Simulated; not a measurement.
# Be2S2O2, revPBE: a self-consistent calculation at fixed positions

Program: an electronic-structure code (development build), plane waves with its own PAW datasets. The cell is a known structure type with other elements put in, at an estimated volume. It was generated, and needn't be a real material.

## Input

Lengths are in Å, energies in eV and positions fractional. Keys for the starting density, mixing and convergence are left out.

```yaml
crystal:
  lattice:
    - [3.402278, 0.0, 0.0]
    - [0.0, 3.402278, 0.0]
    - [0.0, 0.0, 5.94086]
  atoms:
    - { symbol: Be, position: [0.25, 0.25, 0.2013] }
    - { symbol: Be, position: [0.75, 0.75, 0.7987] }
    - { symbol: S, position: [0.25, 0.25, 0.6355] }
    - { symbol: S, position: [0.75, 0.75, 0.3645] }
    - { symbol: O, position: [0.75, 0.25, 0.0] }
    - { symbol: O, position: [0.25, 0.75, 0.0] }
kpoints:
  mp_grid: { grid: [5, 5, 3], shift: [0.5, 0.5, 0.5] }
magnetization:
  spin_polarized: false
scf:
  occupations: { method: fermi_dirac, width: 0.0565 }
  lower_state_search: "off"
hamiltonian:
  pseudopotentials: { kind: paw }
  xc: revpbe
basis:
  ecutwfc: 420
```

## Result

- Free energy: -3127.7416 eV per cell, -521.2903 eV per atom (its zero depends on the PAW datasets)
- Energy extrapolated to zero smearing: -3127.6980 eV per cell
- Valence electrons: 28
- k-points at the start of the run: 12
- Spin: not polarised

Electrons near each atom are the smooth valence density's integral over a sphere (radii in Å: Be 1.31, S 1.32, O 0.95). The spheres may overlap, only waves up to 11 Å⁻¹ are summed, and the values aren't ionic charges.

| Atom | Electrons |
|---|---|
| Be 1 | 1.62 |
| Be 2 | 1.62 |
| S 3 | 5.05 |
| S 4 | 5.05 |
| O 5 | 5.46 |
| O 6 | 5.46 |

Long-wave Fourier components of the smooth valence density, as its integral over the cell times exp(-iG·r), in electrons:

| h k l | d, Å | Re | Im |
|---|---|---|---|
| 0 0 1 | 5.941 | 5.65 | 0.00 |
| 0 0 2 | 2.970 | 7.58 | 0.00 |
| 0 1 1 | 2.952 | 2.95 | 0.00 |
| 0 1 -1 | 2.952 | -2.95 | 0.00 |
| 1 0 1 | 2.952 | 2.95 | 0.00 |
| 1 0 -1 | 2.952 | -2.95 | 0.00 |
| 1 1 0 | 2.406 | 4.06 | 0.00 |
| 1 -1 0 | 2.406 | -4.06 | 0.00 |
| 0 1 2 | 2.238 | -2.60 | 0.00 |
| 0 1 -2 | 2.238 | 2.60 | 0.00 |
| 1 0 2 | 2.238 | -2.60 | 0.00 |
| 1 0 -2 | 2.238 | 2.60 | 0.00 |
| 1 1 1 | 2.230 | 8.36 | 0.00 |
| 1 1 -1 | 2.230 | 8.36 | 0.00 |

This state isn't known to be the ground state.
